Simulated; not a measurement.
# Mo2Ho2N2, r2SCAN: a self-consistent calculation at fixed positions

Program: an electronic-structure code (development build), plane waves with its own PAW datasets. The cell is a known structure type with other elements put in, at an estimated volume. It was generated, and needn't be a real material.

## Input

Lengths are in Å, energies in eV and positions fractional. Keys for the starting density, mixing and convergence are left out.

```yaml
crystal:
  lattice:
    - [3.285075, 0.0, 0.0]
    - [0.0, 3.285075, 0.0]
    - [0.0, 0.0, 8.316645]
  atoms:
    - { symbol: Mo, position: [0.0, 0.5, 0.9] }
    - { symbol: Mo, position: [0.5, 0.0, 0.1] }
    - { symbol: Ho, position: [0.0, 0.5, 0.335] }
    - { symbol: Ho, position: [0.5, 0.0, 0.665] }
    - { symbol: "N", position: [0.0, 0.5, 0.617] }
    - { symbol: "N", position: [0.5, 0.0, 0.383] }
kpoints:
  mp_grid: { grid: [6, 6, 2], shift: [0.5, 0.5, 0.5] }
magnetization:
  spin_polarized: false
scf:
  occupations: { method: fermi_dirac, width: 0.015 }
hamiltonian:
  pseudopotentials: { kind: paw }
  xc: r2scan
basis:
  ecutwfc: 500
```

## Result

- Free energy: -33364.1485 eV per cell, -5560.6914 eV per atom (its zero depends on the PAW datasets)
- Energy extrapolated to zero smearing: -33364.1339 eV per cell
- Valence electrons: 80
- k-points at the start of the run: 36 (the crystal's symmetry wasn't imposed)
- Spin: not polarised

Electrons near each atom are the smooth valence density's integral over a sphere (radii in Å: Mo 1.40, Ho 1.40, N 1.02). The spheres may overlap, only waves up to 11 Å⁻¹ are summed, and the values aren't ionic charges.

| Atom | Electrons |
|---|---|
| Mo 1 | 12.52 |
| Mo 2 | 12.52 |
| Ho 3 | 19.21 |
| Ho 4 | 19.21 |
| N 5 | 4.89 |
| N 6 | 4.89 |

Long-wave Fourier components of the smooth valence density, as its integral over the cell times exp(-iG·r), in electrons:

| h k l | d, Å | Re | Im |
|---|---|---|---|
| 0 0 1 | 8.317 | -6.23 | 0.00 |
| 0 0 2 | 4.158 | -8.49 | 0.00 |
| 0 1 1 | 3.055 | 0.00 | 9.76 |
| 0 1 -1 | 3.055 | 0.00 | -9.76 |
| 1 0 1 | 3.055 | 0.00 | -9.75 |
| 1 0 -1 | 3.055 | 0.00 | 9.75 |
| 0 0 3 | 2.772 | 25.1 | 0.00 |
| 0 1 2 | 2.578 | 0.00 | -27.2 |
| 0 1 -2 | 2.578 | 0.00 | 27.2 |
| 1 0 2 | 2.578 | 0.00 | 27.2 |
| 1 0 -2 | 2.578 | 0.00 | -27.2 |
| 1 1 0 | 2.323 | -38.2 | 0.00 |
| 1 -1 0 | 2.323 | -38.2 | 0.00 |
| 1 1 1 | 2.237 | 6.00 | 0.00 |

This state isn't known to be the ground state.
